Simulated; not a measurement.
# Cl4Nd4S4, r2SCAN: a self-consistent calculation at fixed positions

Program: an electronic-structure code (development build), plane waves with its own PAW datasets. The cell is a known structure type with other elements put in, then strained and with its atoms displaced. It was generated, and needn't be a real material.

## Input

Lengths are in Å, energies in eV and positions fractional. Keys for the starting density, mixing and convergence are left out.

```yaml
crystal:
  lattice:
    - [6.606522, 0.156663, 0.143461]
    - [-0.906812, 6.466954, -0.01105]
    - [0.145734, 0.01239, 6.864372]
  atoms:
    - { symbol: Cl, position: [0.068562, 0.279075, 0.10792] }
    - { symbol: Cl, position: [0.917391, 0.202915, 0.628749] }
    - { symbol: Cl, position: [0.893594, 0.72389, 0.885192] }
    - { symbol: Cl, position: [0.099462, 0.767167, 0.382821] }
    - { symbol: Nd, position: [0.33209, 0.207507, 0.475018] }
    - { symbol: Nd, position: [0.683069, 0.285884, 0.971493] }
    - { symbol: Nd, position: [0.648154, 0.778359, 0.523029] }
    - { symbol: Nd, position: [0.314752, 0.694496, 0.052538] }
    - { symbol: S, position: [0.557781, 0.979718, 0.235419] }
    - { symbol: S, position: [0.456864, 0.47104, 0.723925] }
    - { symbol: S, position: [0.455132, 0.970236, 0.751875] }
    - { symbol: S, position: [0.548995, 0.512453, 0.262758] }
kpoints:
  mp_grid: { grid: [3, 3, 3], shift: [0.0, 0.5, 0.0] }
magnetization:
  spin_polarized: false
scf:
  occupations: { method: fermi_dirac }
  lower_state_search: standard
hamiltonian:
  pseudopotentials: { kind: paw }
  xc: r2scan
basis:
  ecutwfc: 500
```

## Result

- Free energy: -37354.5127 eV per cell, -3112.8761 eV per atom (its zero depends on the PAW datasets)
- Energy extrapolated to zero smearing: -37353.8098 eV per cell
- Valence electrons: 108
- k-points at the start of the run: 14
- Spin: not polarised

Electrons near each atom are the smooth valence density's integral over a sphere (radii in Å: Cl 1.28, Nd 1.40, S 1.32). The spheres may overlap, only waves up to 11 Å⁻¹ are summed, and the values aren't ionic charges.

| Atom | Electrons |
|---|---|
| Cl 1 | 6.25 |
| Cl 2 | 6.25 |
| Cl 3 | 6.22 |
| Cl 4 | 6.25 |
| Nd 5 | 11.57 |
| Nd 6 | 11.51 |
| Nd 7 | 11.75 |
| Nd 8 | 11.54 |
| S 9 | 5.59 |
| S 10 | 5.59 |
| S 11 | 5.59 |
| S 12 | 5.64 |

Long-wave Fourier components of the smooth valence density, as its integral over the cell times exp(-iG·r), in electrons:

| h k l | d, Å | Re | Im |
|---|---|---|---|
| 0 0 1 | 6.860 | -0.70 | -1.29 |
| 1 0 0 | 6.560 | -20.7 | 0.47 |
| 0 1 0 | 6.487 | -1.11 | 1.19 |
| 1 -1 0 | 4.904 | -0.85 | 3.28 |
| 1 0 1 | 4.846 | -5.16 | 2.96 |
| 0 1 1 | 4.718 | -7.82 | 0.14 |
| 0 1 -1 | 4.708 | -14.2 | -2.65 |
| 1 0 -1 | 4.642 | 13.3 | 1.85 |
| 1 1 0 | 4.367 | 1.29 | -1.72 |
| 1 -1 1 | 4.048 | -19.4 | 2.73 |
| 1 -1 -1 | 3.933 | -21.9 | -1.22 |
| 1 1 1 | 3.735 | 20.7 | 0.55 |
| 1 1 -1 | 3.635 | 19.9 | 2.83 |
| 0 0 2 | 3.430 | 16.1 | -2.89 |

This state isn't known to be the ground state.
